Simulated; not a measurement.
# F2Se2Ho2, a composed functional: a self-consistent calculation at fixed positions

Program: an electronic-structure code (development build), plane waves with its own PAW datasets. The cell is a known structure type with other elements put in, at an estimated volume. It was generated, and needn't be a real material.

## Input

Lengths are in Å, energies in eV and positions fractional. Keys for the starting density, mixing and convergence are left out.

```yaml
crystal:
  lattice:
    - [3.819432, 0.0, 0.0]
    - [0.0, 3.819432, 0.0]
    - [0.0, 0.0, 6.918155]
  atoms:
    - { symbol: F, position: [0.75, 0.25, 0.0] }
    - { symbol: F, position: [0.25, 0.75, 0.0] }
    - { symbol: Se, position: [0.25, 0.25, 0.6448] }
    - { symbol: Se, position: [0.75, 0.75, 0.3552] }
    - { symbol: Ho, position: [0.25, 0.25, 0.22861] }
    - { symbol: Ho, position: [0.75, 0.75, 0.77139] }
kpoints:
  mp_grid: { grid: [5, 5, 3], shift: [0.5, 0.5, 0.5] }
magnetization:
  spin_polarized: false
scf:
  occupations: { method: fermi_dirac }
  lower_state_search: standard
hamiltonian:
  pseudopotentials: { kind: paw }
  xc: { exchange: r2scan, correlation: pbesol }
basis:
  ecutwfc: 500
```

## Result

- Free energy: -35281.5129 eV per cell, -5880.2521 eV per atom (its zero depends on the PAW datasets)
- Energy extrapolated to zero smearing: -35281.1599 eV per cell
- Valence electrons: 88
- k-points at the start of the run: 38 (the crystal's symmetry wasn't imposed)
- Spin: not polarised

Electrons near each atom are the smooth valence density's integral over a sphere (radii in Å: F 0.96, Se 1.40, Ho 1.40). The spheres may overlap, only waves up to 11 Å⁻¹ are summed, and the values aren't ionic charges.

| Atom | Electrons |
|---|---|
| F 1 | 6.78 |
| F 2 | 6.78 |
| Se 3 | 15.28 |
| Se 4 | 15.28 |
| Ho 5 | 18.80 |
| Ho 6 | 18.80 |

Long-wave Fourier components of the smooth valence density, as the integral over the cell of the density times exp(-iG·r), in electrons:

| h k l | d, Å | Re | Im |
|---|---|---|---|
| 0 0 1 | 6.918 | 0.26 | 0.00 |
| 0 0 2 | 3.459 | -22.6 | 0.00 |
| 0 1 1 | 3.344 | -10.1 | 0.00 |
| 0 1 -1 | 3.344 | 10.1 | 0.00 |
| 1 0 1 | 3.344 | -10.1 | -0.02 |
| 1 0 -1 | 3.344 | 10.1 | 0.02 |
| 1 1 0 | 2.701 | -34.9 | -0.04 |
| 1 -1 0 | 2.701 | 34.9 | 0.04 |
| 0 1 2 | 2.564 | -25.2 | 0.00 |
| 0 1 -2 | 2.564 | 25.2 | 0.00 |
| 1 0 2 | 2.564 | -25.2 | 0.00 |
| 1 0 -2 | 2.564 | 25.2 | 0.00 |
| 1 1 1 | 2.516 | 18.6 | 0.00 |
| 1 1 -1 | 2.516 | 18.6 | 0.00 |

This state isn't known to be the ground state. Spin polarisation was switched off, and a magnetic state may lie much lower.
